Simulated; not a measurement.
# TlCs2F6Bi, r2SCAN with spin-orbit coupling: a self-consistent calculation at fixed positions

Program: an electronic-structure code (development build), plane waves with its own PAW datasets. The cell matches entry 1525834 of the Crystallography Open Database, at 1.023 times its volume per atom.

## Input

Lengths are in Å, energies in eV and positions fractional. Keys for the starting density, mixing and convergence are left out.

```yaml
crystal:
  lattice:
    - [0.0, 4.900552, 4.900552]
    - [4.900552, 0.0, 4.900552]
    - [4.900552, 4.900552, 0.0]
  atoms:
    - { symbol: Tl, position: [0.5, 0.5, 0.5] }
    - { symbol: Cs, position: [0.25, 0.25, 0.25] }
    - { symbol: Cs, position: [0.75, 0.75, 0.75] }
    - { symbol: F, position: [0.77, 0.23, 0.23] }
    - { symbol: F, position: [0.23, 0.77, 0.23] }
    - { symbol: F, position: [0.23, 0.77, 0.77] }
    - { symbol: F, position: [0.77, 0.23, 0.77] }
    - { symbol: F, position: [0.23, 0.23, 0.77] }
    - { symbol: F, position: [0.77, 0.77, 0.23] }
    - { symbol: Bi, position: [0.0, 0.0, 0.0] }
kpoints:
  mp_grid: { grid: [3, 3, 3], shift: [0.0, 0.0, 0.0] }
magnetization:
  noncollinear: true
  spin_orbit: true
scf:
  occupations: { method: fermi_dirac }
hamiltonian:
  pseudopotentials: { kind: paw_fr }
  xc: r2scan
basis:
  ecutwfc: 500
```

## Result

- Free energy: -40015.4132 eV per cell, -4001.5413 eV per atom (its zero depends on the PAW datasets)
- Energy extrapolated to zero smearing: -40015.4132 eV per cell
- Valence electrons: 88
- k-points at the start of the run: 4
- Spin: spinor wavefunctions, with every site's spin moment under 0.01 μB

Electrons near each atom are the smooth valence density's integral over a sphere (radii in Å: Tl 1.40, Cs 1.40, F 0.96, Bi 1.40). The spheres may overlap, only waves up to 11 Å⁻¹ are summed, and the values aren't ionic charges.

| Atom | Electrons |
|---|---|
| Tl 1 | 11.16 |
| Cs 2 | 6.66 |
| Cs 3 | 6.66 |
| F 4 | 6.70 |
| F 5 | 6.70 |
| F 6 | 6.70 |
| F 7 | 6.70 |
| F 8 | 6.70 |
| F 9 | 6.70 |
| Bi 10 | 12.64 |

Long-wave Fourier components of the smooth valence density, as its integral over the cell times exp(-iG·r), in electrons:

| h k l | d, Å | Re | Im |
|---|---|---|---|
| 0 0 1 | 5.659 | 6.35 | 0.00 |
| 0 1 0 | 5.659 | 6.35 | 0.00 |
| 1 0 0 | 5.659 | 6.35 | 0.00 |
| 1 1 1 | 5.659 | 6.35 | 0.00 |
| 0 1 1 | 4.901 | 23.2 | 0.00 |
| 1 0 1 | 4.901 | 23.2 | 0.00 |
| 1 1 0 | 4.901 | 23.2 | 0.00 |
| 0 1 -1 | 3.465 | 13.4 | 0.00 |
| 1 0 -1 | 3.465 | 13.4 | 0.00 |
| 1 1 2 | 3.465 | 13.4 | 0.00 |
| 1 2 1 | 3.465 | 13.4 | 0.00 |
| 1 -1 0 | 3.465 | 13.4 | 0.00 |
| 2 1 1 | 3.465 | 13.4 | 0.00 |
| 0 1 2 | 2.955 | -0.42 | 0.00 |

This state isn't known to be the ground state.
